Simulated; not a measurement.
# Cs4H4Sr, PBE: a self-consistent calculation at fixed positions

Program: an electronic-structure code (development build), plane waves with its own PAW datasets. The cell is a known structure type with other elements put in, at an estimated volume. It was generated, and needn't be a real material.

## Input

Lengths are in Å, energies in eV and positions fractional. Keys for the starting density, mixing and convergence are left out.

```yaml
crystal:
  lattice:
    - [0.0, 0.0, 5.800643]
    - [4.469302, -4.469302, 2.900322]
    - [4.469302, 4.469302, -2.900322]
  atoms:
    - { symbol: Cs, position: [0.211, 0.184, 0.606] }
    - { symbol: Cs, position: [0.395, 0.394, 0.184] }
    - { symbol: Cs, position: [0.789, 0.816, 0.394] }
    - { symbol: Cs, position: [0.605, 0.606, 0.816] }
    - { symbol: H, position: [0.292, 0.774, 0.358] }
    - { symbol: H, position: [0.066, 0.642, 0.774] }
    - { symbol: H, position: [0.708, 0.226, 0.642] }
    - { symbol: H, position: [0.934, 0.358, 0.226] }
    - { symbol: Sr, position: [0.0, 0.0, 0.0] }
kpoints:
  mp_grid: { grid: [4, 3, 3], shift: [0.0, 0.5, 0.5] }
magnetization:
  spin_polarized: false
scf:
  occupations: { method: fermi_dirac }
  lower_state_search: "off"
hamiltonian:
  pseudopotentials: { kind: paw }
  xc: pbe
basis:
  ecutwfc: 420
```

## Result

- Free energy: -26290.0605 eV per cell, -2921.1178 eV per atom (its zero depends on the PAW datasets)
- Energy extrapolated to zero smearing: -26290.0229 eV per cell
- Valence electrons: 50
- k-points at the start of the run: 19
- Spin: not polarised

Electrons near each atom are the smooth valence density's integral over a sphere (radii in Å: Cs 1.40, H 0.66, Sr 1.40). The spheres may overlap, only waves up to 11 Å⁻¹ are summed, and the values aren't ionic charges.

| Atom | Electrons |
|---|---|
| Cs 1 | 6.72 |
| Cs 2 | 6.72 |
| Cs 3 | 6.72 |
| Cs 4 | 6.72 |
| H 5 | 0.63 |
| H 6 | 0.63 |
| H 7 | 0.63 |
| H 8 | 0.63 |
| Sr 9 | 8.03 |

Long-wave Fourier components of the smooth valence density, as its integral over the cell times exp(-iG·r), in electrons:

| h k l | d, Å | Re | Im |
|---|---|---|---|
| 0 0 1 | 6.321 | 1.91 | 0.00 |
| 0 1 0 | 6.321 | 1.91 | 0.00 |
| 1 0 0 | 4.866 | 2.03 | 0.00 |
| 1 0 -1 | 4.866 | 2.04 | 0.00 |
| 1 1 0 | 4.866 | 2.03 | 0.00 |
| 1 1 -1 | 4.866 | 2.04 | 0.00 |
| 0 1 1 | 4.469 | -0.29 | 0.00 |
| 0 1 -1 | 4.469 | -0.29 | 0.00 |
| 1 0 1 | 3.292 | 1.60 | 0.00 |
| 1 0 -2 | 3.292 | 15.7 | 0.00 |
| 1 1 1 | 3.292 | 15.7 | 0.00 |
| 1 2 0 | 3.292 | 1.61 | 0.00 |
| 1 -1 0 | 3.292 | 15.7 | 0.00 |
| 1 -1 -1 | 3.292 | 1.62 | 0.00 |

This state isn't known to be the ground state.
